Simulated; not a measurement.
# Rb2H2I2, a composed functional: a self-consistent calculation at fixed positions

Program: an electronic-structure code (development build), plane waves with its own PAW datasets. The cell is a known structure type with other elements put in, at an estimated volume. It was generated, and needn't be a real material.

## Input

Lengths are in Å, energies in eV and positions fractional. Keys for the starting density, mixing and convergence are left out.

```yaml
crystal:
  lattice:
    - [4.927234, 0.0, 0.0]
    - [0.0, 4.927234, 0.0]
    - [0.0, 0.0, 8.028697]
  atoms:
    - { symbol: Rb, position: [0.0, 0.5, 0.19] }
    - { symbol: Rb, position: [0.5, 0.0, 0.81] }
    - { symbol: H, position: [0.0, 0.0, 0.0] }
    - { symbol: H, position: [0.5, 0.5, 0.0] }
    - { symbol: I, position: [0.0, 0.5, 0.68] }
    - { symbol: I, position: [0.5, 0.0, 0.32] }
kpoints:
  mp_grid: { grid: [4, 4, 3], shift: [0.0, 0.0, 0.0] }
magnetization:
  spin_polarized: false
scf:
  occupations: { method: fermi_dirac }
  lower_state_search: "off"
hamiltonian:
  pseudopotentials: { kind: paw }
  xc: { exchange: r2scan, correlation: pbesol }
basis:
  ecutwfc: 500
```

## Result

- Free energy: -21678.3257 eV per cell, -3613.0543 eV per atom (its zero depends on the PAW datasets)
- Energy extrapolated to zero smearing: -21678.2216 eV per cell
- Valence electrons: 54
- k-points at the start of the run: 12
- Spin: not polarised

Electrons near each atom are the smooth valence density's integral over a sphere (radii in Å: Rb 1.40, H 0.66, I 1.40). The spheres may overlap, only waves up to 11 Å⁻¹ are summed, and the values aren't ionic charges.

| Atom | Electrons |
|---|---|
| Rb 1 | 7.48 |
| Rb 2 | 7.48 |
| H 3 | 0.51 |
| H 4 | 0.51 |
| I 5 | 15.04 |
| I 6 | 15.04 |

Long-wave Fourier components of the smooth valence density, as its integral over the cell times exp(-iG·r), in electrons:

| h k l | d, Å | Re | Im |
|---|---|---|---|
| 0 0 1 | 8.029 | -5.63 | 0.00 |
| 0 1 1 | 4.199 | 0.00 | -12.4 |
| 0 1 -1 | 4.199 | 0.00 | 12.4 |
| 1 0 1 | 4.199 | 0.00 | 12.4 |
| 1 0 -1 | 4.199 | 0.00 | -12.4 |
| 0 0 2 | 4.014 | -22.4 | 0.00 |
| 1 1 0 | 3.484 | -31.0 | 0.00 |
| 1 -1 0 | 3.484 | -31.0 | 0.00 |
| 1 1 1 | 3.196 | 7.14 | 0.00 |
| 1 1 -1 | 3.196 | 7.14 | 0.00 |
| 1 -1 1 | 3.196 | 7.14 | 0.00 |
| 1 -1 -1 | 3.196 | 7.14 | 0.00 |
| 0 1 2 | 3.112 | 0.00 | 22.1 |
| 0 1 -2 | 3.112 | 0.00 | -22.1 |

This state isn't known to be the ground state.
